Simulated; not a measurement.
# BPt3La, r2SCAN: a self-consistent calculation at fixed positions

Program: an electronic-structure code (development build), plane waves with its own PAW datasets. The cell is a known structure type with other elements put in, then strained and with its atoms displaced. It was generated, and needn't be a real material.

## Input

Lengths are in Å, energies in eV and positions fractional. Keys for the starting density, mixing and convergence are left out.

```yaml
crystal:
  lattice:
    - [4.235409, 0.137889, -0.043369]
    - [0.137889, 4.103467, -0.094331]
    - [-0.043369, -0.094331, 4.340332]
  atoms:
    - { symbol: B, position: [0.443628, 0.500756, 0.513863] }
    - { symbol: Pt, position: [0.981675, 0.464933, 0.491761] }
    - { symbol: Pt, position: [0.487155, 0.984737, 0.464596] }
    - { symbol: Pt, position: [0.489817, 0.521046, 0.987334] }
    - { symbol: La, position: [0.001284, 0.969434, 0.042697] }
kpoints:
  mp_grid: { grid: [4, 5, 4], shift: [0.5, 0.0, 0.0] }
magnetization:
  spin_polarized: false
scf:
  occupations: { method: fermi_dirac, width: 0.0177 }
  lower_state_search: "off"
hamiltonian:
  pseudopotentials: { kind: paw }
  xc: r2scan
basis:
  ecutwfc: 500
```

## Result

- Free energy: -44033.8216 eV per cell, -8806.7643 eV per atom (its zero depends on the PAW datasets)
- Energy extrapolated to zero smearing: -44033.8204 eV per cell
- Valence electrons: 68
- k-points at the start of the run: 40
- Spin: not polarised

Electrons near each atom are the smooth valence density's integral over a sphere (radii in Å: B 1.15, Pt 1.40, La 1.40). The spheres may overlap, only waves up to 11 Å⁻¹ are summed, and the values aren't ionic charges.

| Atom | Electrons |
|---|---|
| B 1 | 3.62 |
| Pt 2 | 17.42 |
| Pt 3 | 17.46 |
| Pt 4 | 17.39 |
| La 5 | 8.54 |

Long-wave Fourier components of the smooth valence density, as the integral over the cell of the density times exp(-iG·r), in electrons:

| h k l | d, Å | Re | Im |
|---|---|---|---|
| 0 0 1 | 4.337 | -9.38 | -4.29 |
| 1 0 0 | 4.228 | -9.35 | -1.20 |
| 0 1 0 | 4.094 | -9.12 | 1.34 |
| 1 0 -1 | 3.055 | -5.97 | -0.34 |
| 0 1 -1 | 3.044 | -5.80 | 7.60 |
| 1 1 0 | 3.042 | -4.94 | -5.10 |
| 1 0 1 | 3.000 | -6.04 | -0.87 |
| 0 1 1 | 2.914 | -5.41 | -0.36 |
| 1 -1 0 | 2.849 | -5.84 | 3.06 |
| 1 1 -1 | 2.546 | 28.6 | 1.55 |
| 1 1 1 | 2.439 | 26.4 | 6.30 |
| 1 -1 1 | 2.402 | 26.3 | 2.25 |
| 1 -1 -1 | 2.361 | 26.1 | -2.59 |
| 0 0 2 | 2.168 | 23.3 | 4.00 |

This state isn't known to be the ground state.
